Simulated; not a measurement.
# Ti2Se4, ωPBEh: a self-consistent calculation at fixed positions

Program: an electronic-structure code (development build), plane waves with its own PAW datasets. The cell is a known structure type with other elements put in, at an estimated volume. It was generated, and needn't be a real material.

## Input

Lengths are in Å, energies in eV and positions fractional. Keys for the starting density, mixing and convergence are left out.

```yaml
crystal:
  lattice:
    - [1.64625, 2.851385, 0.0]
    - [-1.64625, 2.851385, 0.0]
    - [0.0, 0.0, 12.979856]
  atoms:
    - { symbol: Ti, position: [0.33333, 0.33334, 0.25] }
    - { symbol: Ti, position: [0.66666, 0.66667, 0.75] }
    - { symbol: Se, position: [0.33333, 0.33334, 0.621] }
    - { symbol: Se, position: [0.66666, 0.66667, 0.121] }
    - { symbol: Se, position: [0.33333, 0.33334, 0.879] }
    - { symbol: Se, position: [0.66667, 0.66667, 0.379] }
kpoints:
  mp_grid: { grid: [4, 4, 1], shift: [0, 0, 0] }
magnetization:
  spin_polarized: false
scf:
  occupations: { method: methfessel_paxton, width: 0.1171 }
hamiltonian:
  pseudopotentials: { kind: paw }
  xc: wpbeh
basis:
  ecutwfc: 420
```

## Result

The hybrid ran on the mesh above. Its free energy and density were then corrected to a 6×6×2 mesh, by adding the change that a PBE run showed between the two meshes.

- Free energy: -26886.6550 eV per cell, -4481.1092 eV per atom (its zero depends on the PAW datasets)
- Valence electrons: 88
- k-points at the start of the run: 4
- Spin: not polarised

Electrons near each atom are the smooth valence density's integral over a sphere (radii in Å: Ti 1.40, Se 1.40). The spheres may overlap, only waves up to 11 Å⁻¹ are summed, and the values aren't ionic charges.

| Atom | Electrons |
|---|---|
| Ti 1 | 11.13 |
| Ti 2 | 11.13 |
| Se 3 | 15.17 |
| Se 4 | 15.17 |
| Se 5 | 15.17 |
| Se 6 | 15.17 |

Long-wave Fourier components of the smooth valence density, as its integral over the cell times exp(-iG·r), in electrons:

| h k l | d, Å | Re | Im |
|---|---|---|---|
| 0 0 2 | 6.490 | -18.0 | 0.00 |
| 0 0 4 | 3.245 | -30.4 | 0.00 |
| 0 1 0 | 2.851 | -28.2 | 0.00 |
| 1 0 0 | 2.851 | -28.2 | 0.00 |
| 1 1 0 | 2.851 | -28.2 | 0.00 |
| 1 1 1 | 2.785 | -13.0 | 0.00 |
| 1 1 -1 | 2.785 | 13.0 | 0.00 |
| 0 1 1 | 2.785 | 13.0 | 0.00 |
| 0 1 -1 | 2.785 | -13.0 | 0.00 |
| 1 0 1 | 2.785 | 13.0 | 0.00 |
| 1 0 -1 | 2.785 | -13.0 | 0.00 |
| 0 1 2 | 2.611 | 5.59 | 0.00 |
| 0 1 -2 | 2.611 | 5.59 | 0.00 |
| 1 0 2 | 2.611 | 5.59 | 0.00 |

This state isn't known to be the ground state.
